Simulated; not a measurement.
# F6ZnI, r2SCAN with spin-orbit coupling: a self-consistent calculation at fixed positions

Program: an electronic-structure code (development build), plane waves with its own PAW datasets. The cell is a known structure type with other elements put in, at an estimated volume. It was generated, and needn't be a real material.

## Input

Lengths are in Å, energies in eV and positions fractional. Keys for the starting density, mixing and convergence are left out.

```yaml
crystal:
  lattice:
    - [2.682854, 4.646833, 0.0]
    - [-2.682854, 4.646833, 0.0]
    - [0.0, -3.097888, 4.946564]
  atoms:
    - { symbol: F, position: [0.244, 0.624, 0.775] }
    - { symbol: F, position: [0.907, 0.244, 0.775] }
    - { symbol: F, position: [0.624, 0.907, 0.775] }
    - { symbol: F, position: [0.756, 0.376, 0.225] }
    - { symbol: F, position: [0.093, 0.756, 0.225] }
    - { symbol: F, position: [0.376, 0.093, 0.225] }
    - { symbol: Zn, position: [0.0, 0.0, 0.0] }
    - { symbol: I, position: [0.5, 0.5, 0.5] }
kpoints:
  mp_grid: { grid: [4, 4, 4], shift: [0.0, 0.0, 0.5] }
magnetization:
  noncollinear: true
  spin_orbit: true
scf:
  occupations: { method: fermi_dirac }
hamiltonian:
  pseudopotentials: { kind: paw_fr }
  xc: r2scan
basis:
  ecutwfc: 500
```

## Result

- Free energy: -15693.1348 eV per cell, -1961.6419 eV per atom (its zero depends on the PAW datasets)
- Energy extrapolated to zero smearing: -15693.0695 eV per cell
- Valence electrons: 71
- k-points at the start of the run: 64 (the crystal's symmetry wasn't imposed)
- Spin: spinor wavefunctions, with every site's spin moment under 0.01 μB

Electrons near each atom are the smooth valence density's integral over a sphere (radii in Å: F 0.96, Zn 1.40, I 1.40). The spheres may overlap, only waves up to 11 Å⁻¹ are summed, and the values aren't ionic charges.

| Atom | Electrons |
|---|---|
| F 1 | 6.67 |
| F 2 | 6.67 |
| F 3 | 6.67 |
| F 4 | 6.67 |
| F 5 | 6.67 |
| F 6 | 6.67 |
| Zn 7 | 11.65 |
| I 8 | 14.48 |

Long-wave Fourier components of the smooth valence density, as its integral over the cell times exp(-iG·r), in electrons:

| h k l | d, Å | Re | Im |
|---|---|---|---|
| 0 0 1 | 4.947 | 2.99 | 0.00 |
| 0 1 0 | 4.434 | -0.74 | 0.00 |
| 1 0 0 | 4.434 | -0.74 | 0.00 |
| 1 1 -1 | 4.434 | -0.74 | 0.00 |
| 0 1 -1 | 3.938 | 24.4 | 0.00 |
| 1 0 -1 | 3.938 | 24.4 | 0.00 |
| 1 1 0 | 3.938 | 24.4 | 0.00 |
| 0 1 1 | 2.899 | 15.3 | 0.00 |
| 1 0 1 | 2.899 | 15.3 | 0.00 |
| 1 1 -2 | 2.899 | 15.3 | 0.00 |
| 1 -1 0 | 2.683 | 1.95 | 0.00 |
| 1 2 -1 | 2.683 | 1.95 | 0.00 |
| 2 1 -1 | 2.683 | 1.95 | 0.00 |
| 0 1 -2 | 2.501 | -1.58 | 0.00 |

A later search on this cell and these settings reached a state 3.5 meV per atom lower, so the state above isn't the ground state.
